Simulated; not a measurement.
# SbSe2Tl, r2SCAN: a self-consistent calculation at fixed positions

Program: an electronic-structure code (development build), plane waves with its own PAW datasets. The cell is a known structure type with other elements put in, at an estimated volume. It was generated, and needn't be a real material.

## Input

Lengths are in Å, energies in eV and positions fractional. Keys for the starting density, mixing and convergence are left out.

```yaml
crystal:
  lattice:
    - [1.192362, -4.117563, 0.0]
    - [1.192362, -1.88614, -3.660165]
    - [7.7057, 0.0, 0.0]
  atoms:
    - { symbol: Sb, position: [0.5, 0.5, 0.5] }
    - { symbol: Se, position: [0.75, 0.75, 0.75] }
    - { symbol: Se, position: [0.25, 0.25, 0.25] }
    - { symbol: Tl, position: [0.0, 0.0, 0.0] }
kpoints:
  mp_grid: { grid: [5, 5, 3], shift: [0.0, 0.0, 0.5] }
magnetization:
  spin_polarized: false
scf:
  occupations: { method: fermi_dirac, width: 0.0712 }
  lower_state_search: "off"
hamiltonian:
  pseudopotentials: { kind: paw }
  xc: r2scan
basis:
  ecutwfc: 500
```

## Result

- Free energy: -28915.0851 eV per cell, -7228.7713 eV per atom (its zero depends on the PAW datasets)
- Energy extrapolated to zero smearing: -28915.0845 eV per cell
- Valence electrons: 60
- k-points at the start of the run: 24
- Spin: not polarised

Electrons near each atom are the smooth valence density's integral over a sphere (radii in Å: Sb 1.40, Se 1.40, Tl 1.40). The spheres may overlap, only waves up to 11 Å⁻¹ are summed, and the values aren't ionic charges.

| Atom | Electrons |
|---|---|
| Sb 1 | 12.71 |
| Se 2 | 14.88 |
| Se 3 | 14.88 |
| Tl 4 | 11.21 |

Long-wave Fourier components of the smooth valence density, as the integral over the cell of the density times exp(-iG·r), in electrons:

| h k l | d, Å | Re | Im |
|---|---|---|---|
| 0 0 1 | 7.297 | -1.91 | 0.00 |
| 1 0 0 | 3.660 | -1.80 | 0.00 |
| 1 1 1 | 3.660 | -1.80 | 0.00 |
| 0 1 0 | 3.660 | -1.80 | 0.00 |
| 0 0 2 | 3.649 | -6.02 | 0.00 |
| 1 0 1 | 3.516 | -6.01 | 0.00 |
| 1 1 0 | 3.516 | -6.00 | 0.00 |
| 0 1 1 | 3.516 | -6.01 | 0.00 |
| 1 0 -1 | 3.072 | 38.1 | 0.00 |
| 1 1 2 | 3.072 | 38.1 | 0.00 |
| 0 1 -1 | 3.072 | 38.1 | 0.00 |
| 0 1 2 | 2.832 | -1.83 | 0.00 |
| 1 0 2 | 2.832 | -1.83 | 0.00 |
| 1 1 -1 | 2.832 | -1.83 | 0.00 |

This state isn't known to be the ground state.
